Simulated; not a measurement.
# Al2NaZn2, PBE: a self-consistent calculation at fixed positions

Program: an electronic-structure code (development build), plane waves with its own PAW datasets. The cell is a known structure type with other elements put in, at an estimated volume. It was generated, and needn't be a real material.

## Input

Lengths are in Å, energies in eV and positions fractional. Keys for the starting density, mixing and convergence are left out.

```yaml
crystal:
  lattice:
    - [0.0, 4.070572, 0.0]
    - [4.070572, 0.0, 0.0]
    - [2.035286, 2.035286, -5.223363]
  atoms:
    - { symbol: Al, position: [0.75, 0.25, 0.5] }
    - { symbol: Al, position: [0.25, 0.75, 0.5] }
    - { symbol: Na, position: [0.0, 0.0, 0.0] }
    - { symbol: Zn, position: [0.378, 0.378, 0.244] }
    - { symbol: Zn, position: [0.622, 0.622, 0.756] }
kpoints:
  mp_grid: { grid: [5, 5, 4], shift: [0.5, 0.5, 0.5] }
magnetization:
  spin_polarized: false
scf:
  occupations: { method: methfessel_paxton, width: 0.2537 }
  lower_state_search: "off"
hamiltonian:
  pseudopotentials: { kind: paw }
  xc: pbe
basis:
  ecutwfc: 420
```

## Result

- Free energy: -9198.9702 eV per cell, -1839.7940 eV per atom (its zero depends on the PAW datasets)
- Energy extrapolated to zero smearing: -9198.9702 eV per cell
- Valence electrons: 39
- k-points at the start of the run: 30
- Spin: not polarised

Electrons near each atom are the smooth valence density's integral over a sphere (radii in Å: Al 1.40, Na 1.40, Zn 1.40). The spheres may overlap, only waves up to 11 Å⁻¹ are summed, and the values aren't ionic charges.

| Atom | Electrons |
|---|---|
| Al 1 | 2.31 |
| Al 2 | 2.31 |
| Na 3 | 8.39 |
| Zn 4 | 11.61 |
| Zn 5 | 11.61 |

Long-wave Fourier components of the smooth valence density, as its integral over the cell times exp(-iG·r), in electrons:

| h k l | d, Å | Re | Im |
|---|---|---|---|
| 0 0 1 | 5.223 | 5.16 | 0.00 |
| 0 1 0 | 3.793 | -6.38 | 0.00 |
| 0 1 1 | 3.793 | -6.37 | 0.00 |
| 1 0 0 | 3.793 | -6.38 | 0.00 |
| 1 0 1 | 3.793 | -6.37 | 0.00 |
| 1 1 1 | 2.878 | 22.1 | 0.00 |
| 1 -1 0 | 2.878 | 22.1 | 0.00 |
| 0 1 2 | 2.646 | 16.7 | 0.00 |
| 0 1 -1 | 2.646 | 16.7 | 0.00 |
| 1 0 2 | 2.646 | 16.7 | 0.00 |
| 1 0 -1 | 2.646 | 16.7 | 0.00 |
| 0 0 2 | 2.612 | -8.70 | 0.00 |
| 1 1 0 | 2.521 | 6.91 | 0.00 |
| 1 1 2 | 2.521 | 6.91 | 0.00 |

This state isn't known to be the ground state.
